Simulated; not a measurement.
# IrN2C2S2, a composed functional: a self-consistent calculation at fixed positions

Program: an electronic-structure code (development build), plane waves with its own PAW datasets. The cell is a known structure type with other elements put in, then strained and with its atoms displaced. It was generated, and needn't be a real material.

## Input

Lengths are in Å, energies in eV and positions fractional. Keys for the starting density, mixing and convergence are left out.

```yaml
crystal:
  lattice:
    - [0.048069, 3.843094, -0.050737]
    - [5.467017, -1.85446, 0.027383]
    - [1.665455, 0.09873, -6.123927]
  atoms:
    - { symbol: Ir, position: [0.01139, 0.0014, 0.003103] }
    - { symbol: "N", position: [0.864888, 0.720504, 0.827572] }
    - { symbol: "N", position: [0.150542, 0.285646, 0.177596] }
    - { symbol: C, position: [0.750549, 0.498866, 0.76731] }
    - { symbol: C, position: [0.252523, 0.499025, 0.223341] }
    - { symbol: S, position: [0.634297, 0.249701, 0.729462] }
    - { symbol: S, position: [0.377413, 0.754122, 0.267414] }
kpoints:
  mp_grid: { grid: [5, 4, 3], shift: [0.5, 0.5, 0.0] }
magnetization:
  spin_polarized: false
scf:
  occupations: { method: fermi_dirac }
  lower_state_search: "off"
hamiltonian:
  pseudopotentials: { kind: paw }
  xc:
    exchange: { pbe: { weight: 1.0, kappa: 0.502, mu: 0.2167 } }
    correlation: lyp
basis:
  ecutwfc: 420
```

## Result

- Free energy: -14959.9522 eV per cell, -2137.1360 eV per atom (its zero depends on the PAW datasets)
- Energy extrapolated to zero smearing: -14959.8844 eV per cell
- Valence electrons: 47
- k-points at the start of the run: 30
- Spin: not polarised

Electrons near each atom are the smooth valence density's integral over a sphere (radii in Å: Ir 1.40, N 1.02, C 1.06, S 1.32). The spheres may overlap, only waves up to 11 Å⁻¹ are summed, and the values aren't ionic charges.

| Atom | Electrons |
|---|---|
| Ir 1 | 15.67 |
| N 2 | 4.90 |
| N 3 | 5.07 |
| C 4 | 4.58 |
| C 5 | 4.73 |
| S 6 | 6.01 |
| S 7 | 5.90 |

Long-wave Fourier components of the smooth valence density, as its integral over the cell times exp(-iG·r), in electrons:

| h k l | d, Å | Re | Im |
|---|---|---|---|
| 0 0 1 | 6.123 | 18.6 | -0.32 |
| 0 1 0 | 5.298 | 5.85 | -0.11 |
| 0 1 1 | 4.654 | 12.5 | -0.15 |
| 1 0 0 | 3.631 | 11.6 | -0.89 |
| 1 -1 0 | 3.592 | 11.5 | -0.75 |
| 0 1 -1 | 3.571 | 10.0 | 0.26 |
| 1 0 1 | 3.293 | -0.85 | -0.79 |
| 1 -1 -1 | 3.189 | -0.36 | -0.07 |
| 0 0 2 | 3.062 | -3.34 | -0.64 |
| 1 -1 1 | 3.015 | 24.7 | -1.12 |
| 0 1 2 | 3.014 | 8.64 | 0.04 |
| 1 0 -1 | 2.978 | 24.5 | -1.06 |
| 0 2 1 | 2.703 | 9.62 | -0.27 |
| 0 2 0 | 2.649 | 2.93 | 0.26 |

This state isn't known to be the ground state.
